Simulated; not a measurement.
# NdBi2O4Br, a composed functional: a self-consistent calculation at fixed positions

Program: an electronic-structure code (development build), plane waves with its own PAW datasets. The cell is a known structure type with other elements put in, then strained and with its atoms displaced. It was generated, and needn't be a real material.

## Input

Lengths are in Å, energies in eV and positions fractional. Keys for the starting density, mixing and convergence are left out.

```yaml
crystal:
  lattice:
    - [3.994227, -0.001574, -0.005933]
    - [-0.001574, 3.99198, -0.01072]
    - [-0.013645, -0.024656, 9.175322]
  atoms:
    - { symbol: Nd, position: [0.979835, 0.986775, 0.01385] }
    - { symbol: Bi, position: [0.516924, 0.471893, 0.70851] }
    - { symbol: Bi, position: [0.49477, 0.496932, 0.304563] }
    - { symbol: O, position: [0.539564, 0.011598, 0.828084] }
    - { symbol: O, position: [0.995024, 0.48303, 0.827483] }
    - { symbol: O, position: [0.483824, 0.970479, 0.171356] }
    - { symbol: O, position: [0.979822, 0.514818, 0.170354] }
    - { symbol: Br, position: [0.007795, 0.017547, 0.497186] }
kpoints:
  mp_grid: { grid: [5, 5, 2], shift: [0.0, 0.5, 0.0] }
magnetization:
  spin_polarized: false
scf:
  occupations: { method: fermi_dirac }
  lower_state_search: "off"
hamiltonian:
  pseudopotentials: { kind: paw }
  xc: { exchange: { rpw86: 0.39, rpbe: 0.61 }, correlation: pbe }
basis:
  ecutwfc: 420
```

## Result

- Free energy: -37325.7801 eV per cell, -4665.7225 eV per atom (its zero depends on the PAW datasets)
- Energy extrapolated to zero smearing: -37325.4816 eV per cell
- Valence electrons: 75
- k-points at the start of the run: 26
- Spin: not polarised

Electrons near each atom are the smooth valence density's integral over a sphere (radii in Å: Nd 1.40, Bi 1.40, O 0.95, Br 1.40). The spheres may overlap, only waves up to 11 Å⁻¹ are summed, and the values aren't ionic charges.

| Atom | Electrons |
|---|---|
| Nd 1 | 11.42 |
| Bi 2 | 12.71 |
| Bi 3 | 12.60 |
| O 4 | 5.64 |
| O 5 | 5.63 |
| O 6 | 5.64 |
| O 7 | 5.63 |
| Br 8 | 6.10 |

Long-wave Fourier components of the smooth valence density, as its integral over the cell times exp(-iG·r), in electrons:

| h k l | d, Å | Re | Im |
|---|---|---|---|
| 0 0 1 | 9.175 | 9.15 | -0.79 |
| 0 0 2 | 4.588 | -15.5 | -0.14 |
| 1 0 0 | 3.994 | -6.69 | 3.18 |
| 0 1 0 | 3.992 | -6.77 | -1.17 |
| 0 1 -1 | 3.668 | 6.34 | 2.66 |
| 1 0 -1 | 3.666 | 12.1 | 2.58 |
| 1 0 1 | 3.658 | 7.59 | 1.01 |
| 0 1 1 | 3.653 | 13.2 | 1.00 |
| 0 0 3 | 3.058 | -2.36 | -3.68 |
| 0 1 -2 | 3.019 | 20.8 | 3.28 |
| 1 0 -2 | 3.017 | 22.3 | 1.41 |
| 1 0 2 | 3.008 | 21.8 | -2.57 |
| 0 1 2 | 3.003 | 23.3 | -0.72 |
| 1 -1 0 | 2.825 | 5.81 | -1.00 |

This state isn't known to be the ground state.
